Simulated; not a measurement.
# O8S2Cd2, a composed functional: a self-consistent calculation at fixed positions

Program: an electronic-structure code (development build), plane waves with its own PAW datasets. The cell is disordered. It was generated, and needn't be a real material.

## Input

Lengths are in Å, energies in eV and positions fractional. Keys for the starting density, mixing and convergence are left out.

```yaml
crystal:
  lattice:
    - [4.425706, -0.921551, 0.064319]
    - [-0.564263, 6.489183, -1.182038]
    - [0.4991, 0.512605, 5.432271]
  atoms:
    - { symbol: O, position: [0.633877, 0.751448, 0.986418] }
    - { symbol: O, position: [0.471826, 0.740791, 0.326946] }
    - { symbol: S, position: [0.17519, 0.818522, 0.920012] }
    - { symbol: S, position: [0.791735, 0.070433, 0.418877] }
    - { symbol: O, position: [0.766592, 0.565587, 0.296687] }
    - { symbol: O, position: [0.822385, 0.533428, 0.764501] }
    - { symbol: Cd, position: [0.292704, 0.407329, 0.589694] }
    - { symbol: Cd, position: [0.566463, 0.227571, 0.025053] }
    - { symbol: O, position: [0.085113, 0.719449, 0.521911] }
    - { symbol: O, position: [0.191562, 0.505766, 0.057499] }
    - { symbol: O, position: [0.224854, 0.959152, 0.313399] }
    - { symbol: O, position: [0.688461, 0.777254, 0.633003] }
kpoints:
  mp_grid: { grid: [4, 3, 4], shift: [0.0, 0.5, 0.0] }
magnetization:
  spin_polarized: false
scf:
  occupations: { method: fermi_dirac }
  lower_state_search: "off"
hamiltonian:
  pseudopotentials: { kind: paw }
  xc: { exchange: { pbe: 0.6, b88: 0.4 }, correlation: lda }
basis:
  ecutwfc: 420
```

## Result

- Free energy: -23045.2014 eV per cell, -1920.4335 eV per atom (its zero depends on the PAW datasets)
- Energy extrapolated to zero smearing: -23045.0611 eV per cell
- Valence electrons: 100
- k-points at the start of the run: 26
- Spin: not polarised

Electrons near each atom are the smooth valence density's integral over a sphere (radii in Å: O 0.95, S 1.32, Cd 1.40). The spheres may overlap, only waves up to 11 Å⁻¹ are summed, and the values aren't ionic charges.

| Atom | Electrons |
|---|---|
| O 1 | 5.28 |
| O 2 | 5.28 |
| S 3 | 4.84 |
| S 4 | 4.94 |
| O 5 | 5.30 |
| O 6 | 5.39 |
| Cd 7 | 18.44 |
| Cd 8 | 18.47 |
| O 9 | 5.28 |
| O 10 | 5.32 |
| O 11 | 5.34 |
| O 12 | 5.31 |

Long-wave Fourier components of the smooth valence density, as the integral over the cell of the density times exp(-iG·r), in electrons:

| h k l | d, Å | Re | Im |
|---|---|---|---|
| 0 1 0 | 6.327 | -17.3 | 1.76 |
| 0 0 1 | 5.445 | -1.69 | 0.14 |
| 1 0 0 | 4.325 | -16.7 | -3.65 |
| 0 1 -1 | 4.283 | 5.01 | 0.84 |
| 1 -1 0 | 4.153 | 2.38 | -5.01 |
| 0 1 1 | 3.987 | 8.02 | -20.5 |
| 1 0 1 | 3.491 | -10.1 | 16.4 |
| 1 -1 1 | 3.484 | -20.6 | -7.33 |
| 1 0 -1 | 3.291 | -13.1 | 9.13 |
| 1 1 0 | 3.179 | -5.90 | 17.4 |
| 0 2 0 | 3.164 | -9.10 | 4.98 |
| 1 -1 -1 | 3.146 | -10.6 | -22.3 |
| 1 -2 0 | 2.982 | -1.77 | -11.0 |
| 0 2 -1 | 2.826 | -3.33 | -9.36 |

This state isn't known to be the ground state.
